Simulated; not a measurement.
# B2Ir4, a composed functional: a self-consistent calculation at fixed positions

Program: an electronic-structure code (development build), plane waves with its own PAW datasets. The cell is a known structure type with other elements put in, then strained and with its atoms displaced. It was generated, and needn't be a real material.

## Input

Lengths are in Å, energies in eV and positions fractional. Keys for the starting density, mixing and convergence are left out.

```yaml
crystal:
  lattice:
    - [-0.059411, 3.274056, 3.297426]
    - [3.361454, -0.054659, 3.292674]
    - [3.277816, 3.185666, 0.028979]
  atoms:
    - { symbol: B, position: [0.020594, 0.967671, 0.009932] }
    - { symbol: B, position: [0.187771, 0.23229, 0.277302] }
    - { symbol: Ir, position: [0.638351, 0.642206, 0.593368] }
    - { symbol: Ir, position: [0.121532, 0.590384, 0.625911] }
    - { symbol: Ir, position: [0.619713, 0.640114, 0.128614] }
    - { symbol: Ir, position: [0.620881, 0.127997, 0.613114] }
kpoints:
  mp_grid: { grid: [5, 5, 5], shift: [0.5, 0.0, 0.5] }
magnetization:
  spin_polarized: false
scf:
  occupations: { method: fermi_dirac, width: 0.0573 }
  lower_state_search: "off"
hamiltonian:
  pseudopotentials: { kind: paw }
  xc: { exchange: r2scan, correlation: pbesol }
basis:
  ecutwfc: 500
```

## Result

- Free energy: -48145.8411 eV per cell, -8024.3068 eV per atom (its zero depends on the PAW datasets)
- Energy extrapolated to zero smearing: -48145.8155 eV per cell
- Valence electrons: 74
- k-points at the start of the run: 63
- Spin: not polarised

Electrons near each atom are the smooth valence density's integral over a sphere (radii in Å: B 1.15, Ir 1.40). The spheres may overlap, only waves up to 11 Å⁻¹ are summed, and the values aren't ionic charges.

| Atom | Electrons |
|---|---|
| B 1 | 2.31 |
| B 2 | 2.33 |
| Ir 3 | 17.46 |
| Ir 4 | 17.24 |
| Ir 5 | 17.47 |
| Ir 6 | 17.25 |

Long-wave Fourier components of the smooth valence density, as its integral over the cell times exp(-iG·r), in electrons:

| h k l | d, Å | Re | Im |
|---|---|---|---|
| 1 0 0 | 3.863 | -14.4 | 15.7 |
| 0 1 0 | 3.854 | -15.2 | 15.2 |
| 1 1 1 | 3.772 | -13.6 | -16.8 |
| 0 0 1 | 3.727 | -17.6 | 12.4 |
| 0 1 1 | 3.347 | 3.95 | 0.47 |
| 1 1 0 | 3.280 | -5.19 | -0.63 |
| 1 0 1 | 3.255 | 2.02 | -0.42 |
| 1 -1 0 | 2.386 | 1.43 | 2.27 |
| 1 2 1 | 2.352 | 0.46 | 2.69 |
| 1 0 -1 | 2.334 | 0.90 | -2.79 |
| 2 1 1 | 2.323 | 1.33 | -0.53 |
| 0 1 -1 | 2.298 | 0.72 | 0.94 |
| 1 1 2 | 2.284 | 1.11 | 2.15 |
| 0 2 1 | 2.036 | 5.76 | 11.4 |

This state isn't known to be the ground state.
